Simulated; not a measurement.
# Au5K, PBE0: a self-consistent calculation at fixed positions

Program: an electronic-structure code (development build), plane waves with its own PAW datasets. The cell is strained, with displaced atoms. It was generated, and needn't be a real material.

## Input

Lengths are in Å, energies in eV and positions fractional. Keys for the starting density, mixing and convergence are left out.

```yaml
crystal:
  lattice:
    - [3.032184, 4.82301, -0.246926]
    - [-2.671111, 4.614544, -0.110137]
    - [-0.108287, -0.163195, 4.579376]
  atoms:
    - { symbol: Au, position: [0.551057, 0.498361, 0.471563] }
    - { symbol: Au, position: [0.519327, 0.003369, 0.489723] }
    - { symbol: Au, position: [0.026241, 0.448372, 0.500354] }
    - { symbol: Au, position: [0.342268, 0.21452, 0.971295] }
    - { symbol: Au, position: [0.718154, 0.641159, 0.07807] }
    - { symbol: K, position: [0.992852, 0.979851, 0.98956] }
kpoints:
  mp_grid: { grid: [2, 2, 3], shift: [0, 0, 0] }
magnetization:
  spin_polarized: false
scf:
  occupations: { method: fermi_dirac }
hamiltonian:
  pseudopotentials: { kind: paw }
  xc: pbe0
basis:
  ecutwfc: 420
```

## Result

The hybrid ran on the mesh above. Its free energy and density were then corrected to a 4×4×4 mesh, by adding the change that a PBE run showed between the two meshes.

- Free energy: -67284.2739 eV per cell, -11214.0457 eV per atom (its zero depends on the PAW datasets)
- Valence electrons: 104
- k-points at the start of the run: 8
- Spin: not polarised

Electrons near each atom are the smooth valence density's integral over a sphere (radii in Å: Au 1.40, K 1.40). The spheres may overlap, only waves up to 11 Å⁻¹ are summed, and the values aren't ionic charges.

| Atom | Electrons |
|---|---|
| Au 1 | 18.08 |
| Au 2 | 18.17 |
| Au 3 | 18.10 |
| Au 4 | 18.05 |
| Au 5 | 18.20 |
| K 6 | 7.94 |

Long-wave Fourier components of the smooth valence density, as its integral over the cell times exp(-iG·r), in electrons:

| h k l | d, Å | Re | Im |
|---|---|---|---|
| 1 0 0 | 5.029 | -20.0 | 6.89 |
| 0 1 0 | 4.717 | -14.3 | -7.68 |
| 1 1 0 | 4.700 | -33.4 | -10.4 |
| 0 0 1 | 4.567 | -10.3 | -7.66 |
| 1 0 -1 | 3.517 | -0.28 | -6.20 |
| 1 1 -1 | 3.398 | 5.88 | 0.05 |
| 0 1 1 | 3.282 | 19.7 | 7.66 |
| 0 1 -1 | 3.280 | 6.18 | -4.40 |
| 1 0 1 | 3.259 | 16.7 | 0.63 |
| 1 1 1 | 3.165 | -6.13 | 1.28 |
| 1 -1 0 | 2.844 | 12.0 | -10.9 |
| 2 1 0 | 2.832 | 14.0 | 6.13 |
| 1 2 0 | 2.664 | 5.01 | 21.3 |
| 2 0 0 | 2.515 | 17.8 | -5.83 |

This state isn't known to be the ground state.
